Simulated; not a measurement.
# O10La3Re2, r2SCAN: a self-consistent calculation at fixed positions

Program: an electronic-structure code (development build), plane waves with its own PAW datasets. The cell is a slab in vacuum. It was generated, and needn't be a real material.

## Input

Lengths are in Å, energies in eV and positions fractional. Keys for the starting density, mixing and convergence are left out.

```yaml
crystal:
  lattice:
    - [6.844056, 0.0, 0.0]
    - [1.57541, 5.228624, 0.0]
    - [0.0, 0.0, 21.57912329]
  atoms:
    - { symbol: O, position: [0.46644, 0.698392, 0.40741493] }
    - { symbol: O, position: [0.339485, 0.357058, 0.48126844] }
    - { symbol: O, position: [0.47252, 0.016538, 0.59099697] }
    - { symbol: O, position: [0.071608, 0.193134, 0.54324621] }
    - { symbol: La, position: [0.348985, 0.781452, 0.51320821] }
    - { symbol: La, position: [0.476584, 0.242657, 0.39389923] }
    - { symbol: O, position: [0.688911, 0.914227, 0.47219595] }
    - { symbol: O, position: [0.019605, 0.664486, 0.53812462] }
    - { symbol: O, position: [0.11827, 0.15447, 0.43873477] }
    - { symbol: O, position: [0.546596, 0.494685, 0.60610077] }
    - { symbol: La, position: [0.780719, 0.058933, 0.57560009] }
    - { symbol: Re, position: [0.775975, 0.630861, 0.42266445] }
    - { symbol: Re, position: [0.040371, 0.401771, 0.48414249] }
    - { symbol: O, position: [0.052078, 0.670427, 0.41217264] }
    - { symbol: O, position: [0.767433, 0.398701, 0.4875739] }
kpoints:
  mp_grid: { grid: [3, 4, 1], shift: [0.5, 0.5, 0.0] }
magnetization:
  spin_polarized: false
scf:
  occupations: { method: fermi_dirac }
  lower_state_search: "off"
hamiltonian:
  pseudopotentials: { kind: paw }
  xc: r2scan
efield:
  axis: 3
  dipole_correction: true
  amplitude: -0.2
basis:
  ecutwfc: 500
```

## Result

- Free energy: -46242.6396 eV per cell, -3082.8426 eV per atom (its zero depends on the PAW datasets)
- Energy extrapolated to zero smearing: -46242.5690 eV per cell
- Valence electrons: 123
- k-points at the start of the run: 6
- Spin: not polarised

Electrons near each atom are the smooth valence density's integral over a sphere (radii in Å: O 0.95, La 1.40, Re 1.40). The spheres may overlap, only waves up to 11 Å⁻¹ are summed, and the values aren't ionic charges.

| Atom | Electrons |
|---|---|
| O 1 | 5.68 |
| O 2 | 5.83 |
| O 3 | 5.53 |
| O 4 | 5.99 |
| La 5 | 8.16 |
| La 6 | 8.25 |
| O 7 | 5.76 |
| O 8 | 5.82 |
| O 9 | 6.00 |
| O 10 | 5.38 |
| La 11 | 8.24 |
| Re 12 | 14.54 |
| Re 13 | 16.46 |
| O 14 | 5.64 |
| O 15 | 5.86 |

Long-wave Fourier components of the smooth valence density, as the integral over the cell of the density times exp(-iG·r), in electrons:

| h k l | d, Å | Re | Im |
|---|---|---|---|
| 0 0 1 | 21.579 | -111 | -9.90 |
| 0 0 2 | 10.790 | 80.4 | 16.5 |
| 0 0 3 | 7.193 | -42.1 | -18.1 |
| 1 0 0 | 6.553 | 1.69 | 6.06 |
| 1 0 1 | 6.270 | -4.86 | -6.16 |
| 1 0 -1 | 6.270 | -4.46 | -3.00 |
| 1 0 2 | 5.601 | 11.5 | 3.53 |
| 1 0 -2 | 5.601 | 11.9 | -2.03 |
| 0 0 4 | 5.395 | 9.09 | 15.4 |
| 0 1 0 | 5.229 | -14.6 | -1.02 |
| 0 1 1 | 5.082 | 17.4 | 9.50 |
| 0 1 -1 | 5.082 | 9.61 | -6.83 |
| 1 0 3 | 4.844 | -17.0 | 0.81 |
| 1 0 -3 | 4.844 | -20.1 | 7.01 |

This state isn't known to be the ground state.
